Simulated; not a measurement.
# Ge2Ni2F4O4, PBEsol: a self-consistent calculation at fixed positions

Program: an electronic-structure code (development build), plane waves with its own PAW datasets. The cell is a known structure type with other elements put in, at an estimated volume. It was generated, and needn't be a real material.

## Input

Lengths are in Å, energies in eV and positions fractional. Keys for the starting density, mixing and convergence are left out.

```yaml
crystal:
  lattice:
    - [0.0, 4.74037531, 0.0]
    - [5.69212888, -2.37018766, 0.0]
    - [1.26235127, 0.0, -5.10208885]
  atoms:
    - { symbol: Ge, position: [0.18497, 0.0, 0.75], spin: 0.0 }
    - { symbol: Ge, position: [0.81503, 0.0, 0.25], spin: 0.0 }
    - { symbol: Ni, position: [0.5, 0.5, 0.0], spin: 2.0 }
    - { symbol: Ni, position: [0.0, 0.5, 0.5], spin: 2.0 }
    - { symbol: F, position: [0.7438, 0.3928, 0.8171], spin: 0.0 }
    - { symbol: F, position: [0.351, 0.6072, 0.6829], spin: 0.0 }
    - { symbol: F, position: [0.2562, 0.6072, 0.1829], spin: 0.0 }
    - { symbol: F, position: [0.649, 0.3928, 0.3171], spin: 0.0 }
    - { symbol: O, position: [0.1858, 0.1958, 0.0325], spin: 0.0 }
    - { symbol: O, position: [0.99, 0.8042, 0.4675], spin: 0.0 }
    - { symbol: O, position: [0.8142, 0.8042, 0.9675], spin: 0.0 }
    - { symbol: O, position: [0.01, 0.1958, 0.5325], spin: 0.0 }
kpoints:
  mp_grid: { grid: [4, 3, 4], shift: [0.0, 0.0, 0.5] }
magnetization:
  spin_polarized: true
scf:
  occupations: { method: fermi_dirac }
hamiltonian:
  pseudopotentials: { kind: paw }
  xc: pbesol
basis:
  ecutwfc: 420
```

## Result

- Free energy: -25555.9889 eV per cell, -2129.6657 eV per atom (its zero depends on the PAW datasets)
- Energy extrapolated to zero smearing: -25555.9149 eV per cell
- Valence electrons: 116
- k-points at the start of the run: 24
- Spin: collinear
- Total spin moment of the cell: about 0.0 μB

Electrons near each atom are the smooth valence density's integral over a sphere (radii in Å: Ge 1.40, Ni 1.38, F 0.96, O 0.95). The spheres may overlap, only waves up to 11 Å⁻¹ are summed, and the values aren't ionic charges. The spin moments are the program's own, from other spheres that don't overlap.

| Atom | Electrons | Spin moment, μB |
|---|---|---|
| Ge 1 | 13.16 | 0.00 |
| Ge 2 | 13.16 | 0.00 |
| Ni 3 | 18.69 | 0.77 |
| Ni 4 | 18.69 | -0.77 |
| F 5 | 6.69 | 0.00 |
| F 6 | 6.69 | 0.00 |
| F 7 | 6.69 | 0.00 |
| F 8 | 6.69 | 0.00 |
| O 9 | 5.64 | 0.00 |
| O 10 | 5.64 | 0.00 |
| O 11 | 5.64 | 0.00 |
| O 12 | 5.64 | 0.00 |

Long-wave Fourier components of the smooth valence density, as its integral over the cell times exp(-iG·r), in electrons:

| h k l | d, Å | Re | Im |
|---|---|---|---|
| 0 1 0 | 5.526 | -21.2 | 0.00 |
| 1 0 0 | 4.356 | 15.6 | 0.00 |
| 1 -1 0 | 4.356 | 15.6 | 0.00 |
| 1 0 1 | 3.480 | -16.5 | 0.00 |
| 1 -1 -1 | 3.480 | 16.5 | 0.00 |
| 1 -1 1 | 3.168 | 44.5 | 0.00 |
| 1 0 -1 | 3.168 | -44.5 | 0.00 |
| 1 -2 0 | 2.909 | 20.7 | 0.00 |
| 1 1 0 | 2.909 | 20.7 | 0.00 |
| 0 2 0 | 2.763 | 35.4 | 0.00 |
| 1 1 1 | 2.762 | 37.9 | 0.00 |
| 1 -2 -1 | 2.762 | -37.9 | 0.00 |
| 0 1 2 | 2.562 | -23.6 | 0.00 |
| 0 0 2 | 2.551 | 8.48 | 0.00 |

This state isn't known to be the ground state.
